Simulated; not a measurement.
# Th2Br8, Hartree-Fock: a self-consistent calculation at fixed positions

Program: an electronic-structure code (development build), plane waves with its own PAW datasets. The cell is strained, with displaced atoms. It was generated, and needn't be a real material.

## Input

Lengths are in Å, energies in eV and positions fractional. Keys for the starting density, mixing and convergence are left out.

```yaml
crystal:
  lattice:
    - [-4.403219, 4.379154, 3.943636]
    - [4.381555, -4.378469, 3.918569]
    - [4.408609, 4.383858, -3.942868]
  atoms:
    - { symbol: Th, position: [0.177682, 0.895999, 0.265726] }
    - { symbol: Th, position: [0.88285, 0.131875, 0.779945] }
    - { symbol: Br, position: [0.377082, 0.814956, 0.589498] }
    - { symbol: Br, position: [0.803006, 0.778671, 0.448062] }
    - { symbol: Br, position: [0.675266, 0.791101, 0.923225] }
    - { symbol: Br, position: [0.763393, 0.344886, 0.043492] }
    - { symbol: Br, position: [0.670821, 0.229535, 0.445803] }
    - { symbol: Br, position: [0.217572, 0.670498, 0.942815] }
    - { symbol: Br, position: [0.290722, 0.215997, 0.059127] }
    - { symbol: Br, position: [0.194526, 0.277673, 0.545666] }
kpoints:
  mp_grid: { grid: [2, 2, 2], shift: [0, 0, 0] }
magnetization:
  spin_polarized: false
scf:
  occupations: { method: fermi_dirac }
hamiltonian:
  pseudopotentials: { kind: paw }
  xc: hf
basis:
  ecutwfc: 420
```

## Result

The hybrid ran on the mesh above. Its free energy and density were then corrected to a 3×3×3 mesh, by adding the change that a PBE run showed between the two meshes.

- Free energy: -48123.8860 eV per cell, -4812.3886 eV per atom (its zero depends on the PAW datasets)
- Valence electrons: 80
- k-points at the start of the run: 8
- Spin: not polarised

Electrons near each atom are the smooth valence density's integral over a sphere (radii in Å: Th 1.40, Br 1.40). The spheres may overlap, only waves up to 11 Å⁻¹ are summed, and the values aren't ionic charges.

| Atom | Electrons |
|---|---|
| Th 1 | 8.18 |
| Th 2 | 8.25 |
| Br 3 | 6.30 |
| Br 4 | 6.28 |
| Br 5 | 6.21 |
| Br 6 | 6.26 |
| Br 7 | 6.24 |
| Br 8 | 6.30 |
| Br 9 | 6.26 |
| Br 10 | 6.23 |

Long-wave Fourier components of the smooth valence density, as its integral over the cell times exp(-iG·r), in electrons:

| h k l | d, Å | Re | Im |
|---|---|---|---|
| 0 0 1 | 6.210 | 0.80 | 1.93 |
| 1 -1 0 | 6.202 | -2.58 | 2.43 |
| 1 0 -1 | 5.876 | 7.76 | -0.57 |
| 1 0 0 | 5.853 | 4.32 | -0.95 |
| 0 1 -1 | 5.851 | -7.42 | -0.23 |
| 0 1 0 | 5.844 | 11.8 | -1.31 |
| 1 -1 -1 | 4.395 | 16.3 | 0.35 |
| 1 -1 1 | 4.381 | -19.4 | 0.05 |
| 1 1 -1 | 3.931 | 1.57 | -0.78 |
| 1 0 -2 | 3.522 | 3.03 | -0.56 |
| 2 -1 -1 | 3.520 | -5.45 | -1.75 |
| 0 1 -2 | 3.514 | -0.55 | -3.68 |
| 2 -1 0 | 3.511 | -1.17 | 1.20 |
| 0 1 1 | 3.509 | -3.00 | -0.66 |

This state isn't known to be the ground state.
